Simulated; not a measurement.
# ScAl8Fe4, r2SCAN: a self-consistent calculation at fixed positions

Program: an electronic-structure code (development build), plane waves with its own PAW datasets. The cell is a known structure type with other elements put in, then strained and with its atoms displaced. It was generated, and needn't be a real material.

## Input

Lengths are in Å, energies in eV and positions fractional. Keys for the starting density, mixing and convergence are left out.

```yaml
crystal:
  lattice:
    - [-0.04042, -0.031367, 5.076972]
    - [4.264652, -4.344351, 2.530656]
    - [4.419686, 4.458966, -2.600577]
  atoms:
    - { symbol: Sc, position: [0.988305, 0.99813, 0.021533] }
    - { symbol: Al, position: [0.444086, 0.830599, 0.796913] }
    - { symbol: Al, position: [0.280313, 0.23361, 0.796309] }
    - { symbol: Al, position: [0.454308, 0.225813, 0.217798] }
    - { symbol: Al, position: [0.767221, 0.774633, 0.229345] }
    - { symbol: Al, position: [0.986636, 0.311698, 0.314289] }
    - { symbol: Al, position: [0.306648, 0.662316, 0.321447] }
    - { symbol: Al, position: [0.031667, 0.641226, 0.665069] }
    - { symbol: Al, position: [0.658105, 0.36255, 0.679411] }
    - { symbol: Fe, position: [0.501597, 0.991701, 0.536494] }
    - { symbol: Fe, position: [0.482853, 0.529799, 0.995066] }
    - { symbol: Fe, position: [0.011827, 0.000773, 0.517339] }
    - { symbol: Fe, position: [0.979053, 0.47311, 0.002274] }
kpoints:
  mp_grid: { grid: [4, 3, 3], shift: [0.0, 0.5, 0.5] }
magnetization:
  spin_polarized: false
scf:
  occupations: { method: fermi_dirac, width: 0.015 }
  lower_state_search: "off"
hamiltonian:
  pseudopotentials: { kind: paw }
  xc: r2scan
basis:
  ecutwfc: 500
```

## Result

- Free energy: -24407.7206 eV per cell, -1877.5170 eV per atom (its zero depends on the PAW datasets)
- Energy extrapolated to zero smearing: -24407.7128 eV per cell
- Valence electrons: 99
- k-points at the start of the run: 19
- Spin: not polarised

Electrons near each atom are the smooth valence density's integral over a sphere (radii in Å: Sc 1.40, Al 1.40, Fe 1.40). The spheres may overlap, only waves up to 11 Å⁻¹ are summed, and the values aren't ionic charges.

| Atom | Electrons |
|---|---|
| Sc 1 | 9.51 |
| Al 2 | 2.55 |
| Al 3 | 2.53 |
| Al 4 | 2.34 |
| Al 5 | 2.41 |
| Al 6 | 2.28 |
| Al 7 | 2.27 |
| Al 8 | 2.19 |
| Al 9 | 2.21 |
| Fe 10 | 15.85 |
| Fe 11 | 16.03 |
| Fe 12 | 16.00 |
| Fe 13 | 16.13 |

Long-wave Fourier components of the smooth valence density, as its integral over the cell times exp(-iG·r), in electrons:

| h k l | d, Å | Re | Im |
|---|---|---|---|
| 0 0 1 | 6.252 | 8.10 | 3.72 |
| 0 1 0 | 6.090 | 7.17 | 0.70 |
| 1 1 -1 | 4.416 | 5.62 | -1.14 |
| 1 0 -1 | 4.412 | 5.24 | 5.59 |
| 0 1 -1 | 4.385 | -43.6 | -3.75 |
| 1 0 0 | 4.370 | 6.83 | -1.22 |
| 1 1 0 | 4.352 | 6.78 | -5.67 |
| 0 1 1 | 4.341 | -43.8 | 2.64 |
| 1 1 -2 | 3.148 | 7.62 | -7.39 |
| 1 0 -2 | 3.138 | 6.49 | 0.63 |
| 0 0 2 | 3.126 | 48.0 | -8.93 |
| 1 0 1 | 3.093 | 6.16 | -1.79 |
| 1 2 -1 | 3.085 | 4.56 | 13.7 |
| 1 -1 -1 | 3.081 | 5.44 | 6.69 |

This state isn't known to be the ground state.
